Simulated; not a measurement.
# Hg3Tl, PBE: a self-consistent calculation at fixed positions

Program: an electronic-structure code (development build), plane waves with its own PAW datasets. The cell is strained, with displaced atoms. It was generated, and needn't be a real material.

## Input

Lengths are in Å, energies in eV and positions fractional. Keys for the starting density, mixing and convergence are left out.

```yaml
crystal:
  lattice:
    - [4.597108, 0.012778, 0.039069]
    - [0.012778, 4.558919, -0.02942]
    - [0.039069, -0.02942, 4.594984]
  atoms:
    - { symbol: Hg, position: [0.990611, 0.447784, 0.503145] }
    - { symbol: Hg, position: [0.490344, 0.0451, 0.527707] }
    - { symbol: Hg, position: [0.48739, 0.565776, 0.030167] }
    - { symbol: Tl, position: [0.023273, 0.034621, 0.967029] }
kpoints:
  mp_grid: { grid: [4, 4, 4], shift: [0.0, 0.5, 0.0] }
magnetization:
  spin_polarized: false
scf:
  occupations: { method: cold, width: 0.0124 }
hamiltonian:
  pseudopotentials: { kind: paw }
  xc: pbe
basis:
  ecutwfc: 420
```

## Result

- Free energy: -52883.9093 eV per cell, -13220.9773 eV per atom (its zero depends on the PAW datasets)
- Energy extrapolated to zero smearing: -52883.9092 eV per cell
- Valence electrons: 73
- k-points at the start of the run: 32
- Spin: not polarised

Electrons near each atom are the smooth valence density's integral over a sphere (radii in Å: Hg 1.40, Tl 1.40). The spheres may overlap, only waves up to 11 Å⁻¹ are summed, and the values aren't ionic charges.

| Atom | Electrons |
|---|---|
| Hg 1 | 18.60 |
| Hg 2 | 18.60 |
| Hg 3 | 18.56 |
| Tl 4 | 11.31 |

Long-wave Fourier components of the smooth valence density, as its integral over the cell times exp(-iG·r), in electrons:

| h k l | d, Å | Re | Im |
|---|---|---|---|
| 1 0 0 | 4.597 | -6.57 | -2.70 |
| 0 0 1 | 4.594 | -6.75 | 2.05 |
| 0 1 0 | 4.559 | -5.12 | -5.27 |
| 1 0 1 | 3.277 | -5.88 | -0.11 |
| 0 1 -1 | 3.257 | -6.89 | 5.88 |
| 1 1 0 | 3.246 | -5.72 | -9.09 |
| 1 -1 0 | 3.228 | -6.14 | 5.86 |
| 1 0 -1 | 3.222 | -6.12 | -4.04 |
| 0 1 1 | 3.215 | -2.73 | 17.2 |
| 1 -1 1 | 2.668 | 38.3 | 3.70 |
| 1 1 1 | 2.655 | 36.3 | -6.82 |
| 1 1 -1 | 2.648 | 37.3 | -0.92 |
| 1 -1 -1 | 2.615 | 34.5 | 8.88 |
| 2 0 0 | 2.298 | 32.8 | 2.38 |

This state isn't known to be the ground state.
